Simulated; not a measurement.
# Mn2Au2Sb2, PBE: a self-consistent calculation at fixed positions

Program: an electronic-structure code (development build), plane waves with its own PAW datasets. The cell is strained, with displaced atoms. It was generated, and needn't be a real material.

## Input

Lengths are in Å, energies in eV and positions fractional. Keys for the starting density, mixing and convergence are left out.

```yaml
crystal:
  lattice:
    - [-3.336582, 0.029618, 3.242808]
    - [3.241466, -0.027246, 3.147691]
    - [-0.056865, 6.382702, 0.002372]
  atoms:
    - { symbol: Mn, position: [0.985938, 0.979238, 0.490683] }
    - { symbol: Mn, position: [0.520604, 0.484988, 0.987398] }
    - { symbol: Au, position: [0.993597, 0.490907, 0.239425] }
    - { symbol: Au, position: [0.449771, 0.99586, 0.767313] }
    - { symbol: Sb, position: [0.035223, 0.016752, 0.040111] }
    - { symbol: Sb, position: [0.448823, 0.475673, 0.528499] }
kpoints:
  mp_grid: { grid: [4, 4, 3], shift: [0.5, 0.5, 0.0] }
magnetization:
  spin_polarized: false
scf:
  occupations: { method: fermi_dirac }
  lower_state_search: "off"
hamiltonian:
  pseudopotentials: { kind: paw }
  xc: pbe
basis:
  ecutwfc: 420
```

## Result

- Free energy: -47059.7638 eV per cell, -7843.2940 eV per atom (its zero depends on the PAW datasets)
- Energy extrapolated to zero smearing: -47059.4500 eV per cell
- Valence electrons: 98
- k-points at the start of the run: 24
- Spin: not polarised

Electrons near each atom are the smooth valence density's integral over a sphere (radii in Å: Mn 1.40, Au 1.40, Sb 1.40). The spheres may overlap, only waves up to 11 Å⁻¹ are summed, and the values aren't ionic charges.

| Atom | Electrons |
|---|---|
| Mn 1 | 14.06 |
| Mn 2 | 14.13 |
| Au 3 | 18.04 |
| Au 4 | 18.02 |
| Sb 5 | 13.20 |
| Sb 6 | 13.04 |

Long-wave Fourier components of the smooth valence density, as its integral over the cell times exp(-iG·r), in electrons:

| h k l | d, Å | Re | Im |
|---|---|---|---|
| 0 0 1 | 6.382 | 2.73 | -0.71 |
| 1 0 0 | 4.651 | 1.11 | -7.63 |
| 0 1 0 | 4.516 | 0.03 | -2.99 |
| 1 0 1 | 3.781 | 0.65 | -31.7 |
| 1 0 -1 | 3.736 | -8.90 | 33.6 |
| 0 1 -1 | 3.707 | -1.54 | -23.3 |
| 0 1 1 | 3.666 | -3.47 | 18.9 |
| 1 -1 0 | 3.288 | 15.7 | -5.82 |
| 1 1 0 | 3.194 | 14.5 | -2.12 |
| 0 0 2 | 3.191 | 13.9 | -3.64 |
| 1 -1 1 | 2.944 | 0.83 | -4.48 |
| 1 -1 -1 | 2.902 | -5.35 | -4.59 |
| 1 1 1 | 2.857 | 0.11 | -9.19 |
| 1 1 -1 | 2.856 | -2.74 | -9.57 |

This state isn't known to be the ground state.
